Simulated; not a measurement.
# Pb2Pd2, LDA with spin-orbit coupling: a self-consistent calculation at fixed positions

Program: an electronic-structure code (development build), plane waves with its own PAW datasets. The cell is a known structure type with other elements put in, at an estimated volume. It was generated, and needn't be a real material.

## Input

Lengths are in Å, energies in eV and positions fractional. Keys for the starting density, mixing and convergence are left out.

```yaml
crystal:
  lattice:
    - [4.19512574, 0.0, 0.0]
    - [0.0, 4.19512574, 0.0]
    - [0.0, 0.0, 5.30164742]
  atoms:
    - { symbol: Pb, position: [0.0, 0.5, 0.2364] }
    - { symbol: Pb, position: [0.5, 0.0, 0.7636] }
    - { symbol: Pd, position: [0.0, 0.0, 0.0], spin: 1, spin_axis: [0.0, 0.0, 1.0] }
    - { symbol: Pd, position: [0.5, 0.5, 0.0], spin: 1, spin_axis: [0.0, 0.0, 1.0] }
kpoints:
  mp_grid: { grid: [4, 4, 4], shift: [0.0, 0.0, 0.0] }
magnetization:
  noncollinear: true
  spin_orbit: true
scf:
  occupations: { method: fermi_dirac }
hamiltonian:
  pseudopotentials: { kind: paw_fr }
  xc: lda
basis:
  ecutwfc: 420
```

## Result

- Free energy: -36969.0766 eV per cell, -9242.2692 eV per atom (its zero depends on the PAW datasets)
- Energy extrapolated to zero smearing: -36969.0445 eV per cell
- Valence electrons: 64
- k-points at the start of the run: 18
- Spin: spinor wavefunctions, with every site's spin moment under 0.01 μB

Electrons near each atom are the smooth valence density's integral over a sphere (radii in Å: Pb 1.40, Pd 1.40). The spheres may overlap, only waves up to 11 Å⁻¹ are summed, and the values aren't ionic charges.

| Atom | Electrons |
|---|---|
| Pb 1 | 12.53 |
| Pb 2 | 12.53 |
| Pd 3 | 17.82 |
| Pd 4 | 17.82 |

Long-wave Fourier components of the smooth valence density, as the integral over the cell of the density times exp(-iG·r), in electrons:

| h k l | d, Å | Re | Im |
|---|---|---|---|
| 0 0 1 | 5.302 | 32.9 | 0.00 |
| 0 1 1 | 3.290 | 0.00 | 16.3 |
| 0 1 -1 | 3.290 | 0.00 | -16.3 |
| 1 0 1 | 3.290 | 0.00 | -16.3 |
| 1 0 -1 | 3.290 | 0.00 | 16.3 |
| 1 1 0 | 2.966 | 8.31 | 0.00 |
| 1 -1 0 | 2.966 | 8.31 | 0.00 |
| 0 0 2 | 2.651 | 8.00 | 0.00 |
| 1 1 1 | 2.589 | 19.3 | 0.00 |
| 1 1 -1 | 2.589 | 19.3 | 0.00 |
| 1 -1 1 | 2.589 | 19.3 | 0.00 |
| 1 -1 -1 | 2.589 | 19.3 | 0.00 |
| 0 1 2 | 2.241 | 0.00 | 1.80 |
| 0 1 -2 | 2.241 | 0.00 | -1.80 |

This state isn't known to be the ground state.
